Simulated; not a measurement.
# V4Sr2, LDA with spin-orbit coupling: a self-consistent calculation at fixed positions

Program: an electronic-structure code (development build), plane waves with its own PAW datasets. The cell is a known structure type with other elements put in, at an estimated volume. It was generated, and needn't be a real material.

## Input

Lengths are in Å, energies in eV and positions fractional. Keys for the starting density, mixing and convergence are left out.

```yaml
crystal:
  lattice:
    - [0.0, 4.12930306, 4.12930306]
    - [4.12930306, 0.0, 4.12930306]
    - [4.12930306, 4.12930306, 0.0]
  atoms:
    - { symbol: V, position: [0.625, 0.625, 0.625], spin: 2, spin_axis: [0.70711, 0.70711, 0.0] }
    - { symbol: V, position: [0.125, 0.625, 0.625], spin: -2, spin_axis: [0.70711, 0.70711, 0.0] }
    - { symbol: V, position: [0.625, 0.625, 0.125], spin: 2, spin_axis: [0.70711, 0.70711, 0.0] }
    - { symbol: V, position: [0.625, 0.125, 0.625], spin: -2, spin_axis: [0.70711, 0.70711, 0.0] }
    - { symbol: Sr, position: [0.0, 0.0, 0.0] }
    - { symbol: Sr, position: [0.25, 0.25, 0.25] }
kpoints:
  mp_grid: { grid: [4, 4, 4], shift: [0.0, 0.0, 0.0] }
magnetization:
  noncollinear: true
  spin_orbit: true
scf:
  occupations: { method: fermi_dirac }
hamiltonian:
  pseudopotentials: { kind: paw_fr }
  xc: lda
basis:
  ecutwfc: 420
```

## Result

- Free energy: -18325.7044 eV per cell, -3054.2841 eV per atom (its zero depends on the PAW datasets)
- Energy extrapolated to zero smearing: -18325.5563 eV per cell
- Valence electrons: 72
- k-points at the start of the run: 18
- Spin: spinor wavefunctions
- Total spin moment of the cell: about (0.0, 0.0, 0.0) μB

Electrons near each atom are the smooth valence density's integral over a sphere (radii in Å: V 1.40, Sr 1.40). The spheres may overlap, only waves up to 11 Å⁻¹ are summed, and the values aren't ionic charges. The spin moments are the program's own, under a smooth weight round each atom that overlaps its neighbours', so an atom can show some of a neighbour's spin and they needn't add up to the total.

| Atom | Electrons | Spin moment (x, y, z), μB |
|---|---|---|
| V 1 | 11.91 | 1.31, 1.31, 0.01 |
| V 2 | 11.91 | -1.31, -1.31, 0.00 |
| V 3 | 11.91 | 1.31, 1.31, -0.01 |
| V 4 | 11.91 | -1.31, -1.31, 0.00 |
| Sr 5 | 8.14 | 0.00, 0.00, 0.00 |
| Sr 6 | 8.14 | 0.00, 0.00, 0.00 |

Long-wave Fourier components of the smooth valence density, as its integral over the cell times exp(-iG·r), in electrons:

| h k l | d, Å | Re | Im |
|---|---|---|---|
| 0 0 1 | 4.768 | -8.15 | 8.15 |
| 0 1 0 | 4.768 | -8.15 | 8.15 |
| 1 0 0 | 4.768 | -8.15 | 8.15 |
| 1 1 1 | 4.768 | -8.15 | -8.15 |
| 0 1 -1 | 2.920 | 9.04 | 0.00 |
| 1 0 -1 | 2.920 | 9.04 | 0.00 |
| 1 1 2 | 2.920 | 8.95 | 0.00 |
| 1 2 1 | 2.920 | 9.04 | 0.00 |
| 1 -1 0 | 2.920 | 8.95 | 0.00 |
| 2 1 1 | 2.920 | 9.04 | 0.00 |
| 0 1 2 | 2.490 | 13.7 | 13.7 |
| 0 2 1 | 2.490 | 13.7 | 13.7 |
| 1 0 2 | 2.490 | 13.7 | 13.7 |
| 1 1 -1 | 2.490 | 13.6 | -13.6 |

This state isn't known to be the ground state.
